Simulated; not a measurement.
# OH2, a composed functional: a self-consistent calculation at fixed positions

Program: an electronic-structure code (development build), plane waves with its own PAW datasets. The system is an isolated atom, molecule or cluster in a periodic box.

## Input

Lengths are in Å, energies in eV and positions fractional. Keys for the starting density, mixing and convergence are left out.

```yaml
crystal:
  lattice:
    - [8.905168, 0.0, 0.0]
    - [0.0, 9.944309, 0.0]
    - [0.0, 0.0, 9.171908]
  atoms:
    - { symbol: O, position: [0.477481321, 0.479438308, 0.463595042] }
    - { symbol: H, position: [0.510521116, 0.572413585, 0.482113072] }
    - { symbol: H, position: [0.522518679, 0.427586415, 0.536404958] }
kpoints:
  mp_grid: { grid: [1, 1, 1], shift: [0.0, 0.0, 0.0] }
magnetization:
  spin_polarized: false
scf:
  occupations: { method: fermi_dirac }
  lower_state_search: "off"
hamiltonian:
  pseudopotentials: { kind: paw }
  xc: { exchange: r2scan, correlation: pbe }
basis:
  ecutwfc: 500
```

## Result

- Free energy: -600.5360 eV per cell, -200.1787 eV per atom (its zero depends on the PAW datasets)
- Energy extrapolated to zero smearing: -600.5360 eV per cell
- Valence electrons: 8
- k-points at the start of the run: 1
- Spin: not polarised

Electrons near each atom are the smooth valence density's integral over a sphere (radii in Å: O 0.95, H 0.66). The spheres may overlap, only waves up to 11 Å⁻¹ are summed, and the values aren't ionic charges.

| Atom | Electrons |
|---|---|
| O 1 | 6.01 |
| H 2 | 1.01 |
| H 3 | 1.15 |

Long-wave Fourier components of the smooth valence density, as its integral over the cell times exp(-iG·r), in electrons:

| h k l | d, Å | Re | Im |
|---|---|---|---|
| 0 1 0 | 9.944 | -7.56 | -0.83 |
| 0 0 1 | 9.172 | -7.48 | -1.37 |
| 1 0 0 | 8.905 | -7.56 | -0.76 |
| 0 1 1 | 6.742 | 6.96 | 2.08 |
| 0 1 -1 | 6.742 | 7.19 | -0.56 |
| 1 1 0 | 6.634 | 7.06 | 1.52 |
| 1 -1 0 | 6.634 | 7.24 | -0.04 |
| 1 0 1 | 6.389 | 6.89 | 2.01 |
| 1 0 -1 | 6.389 | 7.26 | -0.58 |
| 1 1 1 | 5.375 | -6.33 | -2.63 |
| 1 1 -1 | 5.375 | -6.89 | -0.20 |
| 1 -1 1 | 5.375 | -6.71 | -1.25 |
| 1 -1 -1 | 5.375 | -6.85 | 1.31 |
| 0 2 0 | 4.972 | 6.40 | 1.48 |

This state isn't known to be the ground state.
